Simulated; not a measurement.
# NdPd, a composed functional: a self-consistent calculation at fixed positions

Program: an electronic-structure code (development build), plane waves with its own PAW datasets. The cell is a known structure type with other elements put in, at an estimated volume. It was generated, and needn't be a real material.

## Input

Lengths are in Å, energies in eV and positions fractional. Keys for the starting density, mixing and convergence are left out.

```yaml
crystal:
  lattice:
    - [3.513122, 0.0, 0.0]
    - [0.0, 3.513122, 0.0]
    - [0.0, 0.0, 3.513122]
  atoms:
    - { symbol: Nd, position: [0.5, 0.5, 0.5], spin: 3.0 }
    - { symbol: Pd, position: [0.0, 0.0, 0.0], spin: 1.0 }
kpoints:
  mp_grid: { grid: [3, 3, 3], shift: [0, 0, 0] }
magnetization:
  spin_polarized: true
scf:
  occupations: { method: fermi_dirac }
hamiltonian:
  pseudopotentials: { kind: paw }
  xc:
    exchange: pbe
    correlation: pbe
    exx: { coeff: 0.179, omega: 0.251 }
basis:
  ecutwfc: 420
```

## Result

The hybrid ran on the mesh above. Its free energy and density were then corrected to a 5×5×5 mesh, by adding the change that a PBE run showed between the two meshes.

- Free energy: -14309.0734 eV per cell, -7154.5367 eV per atom (its zero depends on the PAW datasets)
- Valence electrons: 32
- Spin: collinear
- Total spin moment of the cell: about 3.7 μB

Electrons near each atom are the smooth valence density's integral over a sphere (radii in Å: Nd 1.40, Pd 1.40). The spheres may overlap, only waves up to 11 Å⁻¹ are summed, and the values aren't ionic charges. The spin moments are the program's own, from other spheres that don't overlap.

| Atom | Electrons | Spin moment, μB |
|---|---|---|
| Nd 1 | 11.60 | 3.36 |
| Pd 2 | 17.39 | 0.16 |

Long-wave Fourier components of the smooth valence density, as the integral over the cell of the density times exp(-iG·r), in electrons:

| h k l | d, Å | Re | Im |
|---|---|---|---|
| 0 0 1 | 3.513 | 5.30 | 0.00 |
| 0 1 0 | 3.513 | 5.30 | 0.00 |
| 1 0 0 | 3.513 | 5.30 | 0.00 |
| 0 1 1 | 2.484 | 14.7 | 0.00 |
| 0 1 -1 | 2.484 | 14.7 | 0.00 |
| 1 0 1 | 2.484 | 14.7 | 0.00 |
| 1 0 -1 | 2.484 | 14.7 | 0.00 |
| 1 1 0 | 2.484 | 14.7 | 0.00 |
| 1 -1 0 | 2.484 | 14.7 | 0.00 |
| 1 1 1 | 2.028 | 4.20 | 0.00 |
| 1 1 -1 | 2.028 | 4.20 | 0.00 |
| 1 -1 1 | 2.028 | 4.20 | 0.00 |
| 1 -1 -1 | 2.028 | 4.20 | 0.00 |
| 0 0 2 | 1.757 | 8.01 | 0.00 |

This state isn't known to be the ground state. The atoms' spin moments are those before the correction to the finer mesh. A hybrid can settle in a wrong state on a partly filled d or f shell, so these values are doubtful.
